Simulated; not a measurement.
# IrSn, a composed functional: a self-consistent calculation at fixed positions

Program: an electronic-structure code (development build), plane waves with its own PAW datasets. The cell is a known structure type with other elements put in, at an estimated volume. It was generated, and needn't be a real material.

## Input

Lengths are in Å, energies in eV and positions fractional. Keys for the starting density, mixing and convergence are left out.

```yaml
crystal:
  lattice:
    - [3.21481, 0.0, 0.0]
    - [0.0, 3.21481, 0.0]
    - [0.0, 0.0, 3.21481]
  atoms:
    - { symbol: Ir, position: [0.5, 0.5, 0.5] }
    - { symbol: Sn, position: [0.0, 0.0, 0.0] }
kpoints:
  mp_grid: { grid: [4, 4, 4], shift: [0, 0, 0] }
magnetization:
  spin_polarized: false
scf:
  occupations: { method: gaussian, width: 0.0988 }
hamiltonian:
  pseudopotentials: { kind: paw }
  xc: { preset: r2scan0, exx: 0.064 }
basis:
  ecutwfc: 500
```

## Result

The hybrid ran on the mesh above. Its free energy and density were then corrected to a 6×6×6 mesh, by adding the change that an r2SCAN run showed between the two meshes.

- Free energy: -17986.0104 eV per cell, -8993.0052 eV per atom (its zero depends on the PAW datasets)
- Valence electrons: 31
- k-points at the start of the run: 10
- Spin: not polarised

Electrons near each atom are the smooth valence density's integral over a sphere (radii in Å: Ir 1.40, Sn 1.40). The spheres may overlap, only waves up to 11 Å⁻¹ are summed, and the values aren't ionic charges.

| Atom | Electrons |
|---|---|
| Ir 1 | 16.14 |
| Sn 2 | 12.45 |

Long-wave Fourier components of the smooth valence density, as the integral over the cell of the density times exp(-iG·r), in electrons:

| h k l | d, Å | Re | Im |
|---|---|---|---|
| 0 0 1 | 3.215 | -2.10 | 0.00 |
| 0 1 0 | 3.215 | -2.10 | 0.00 |
| 1 0 0 | 3.215 | -2.10 | 0.00 |
| 0 1 1 | 2.273 | 13.2 | 0.00 |
| 0 1 -1 | 2.273 | 13.2 | 0.00 |
| 1 0 1 | 2.273 | 13.2 | 0.00 |
| 1 0 -1 | 2.273 | 13.2 | 0.00 |
| 1 1 0 | 2.273 | 13.2 | 0.00 |
| 1 -1 0 | 2.273 | 13.2 | 0.00 |
| 1 1 1 | 1.856 | -0.16 | 0.00 |
| 1 1 -1 | 1.856 | -0.16 | 0.00 |
| 1 -1 1 | 1.856 | -0.16 | 0.00 |
| 1 -1 -1 | 1.856 | -0.16 | 0.00 |
| 0 0 2 | 1.607 | 7.28 | 0.00 |

This state isn't known to be the ground state.
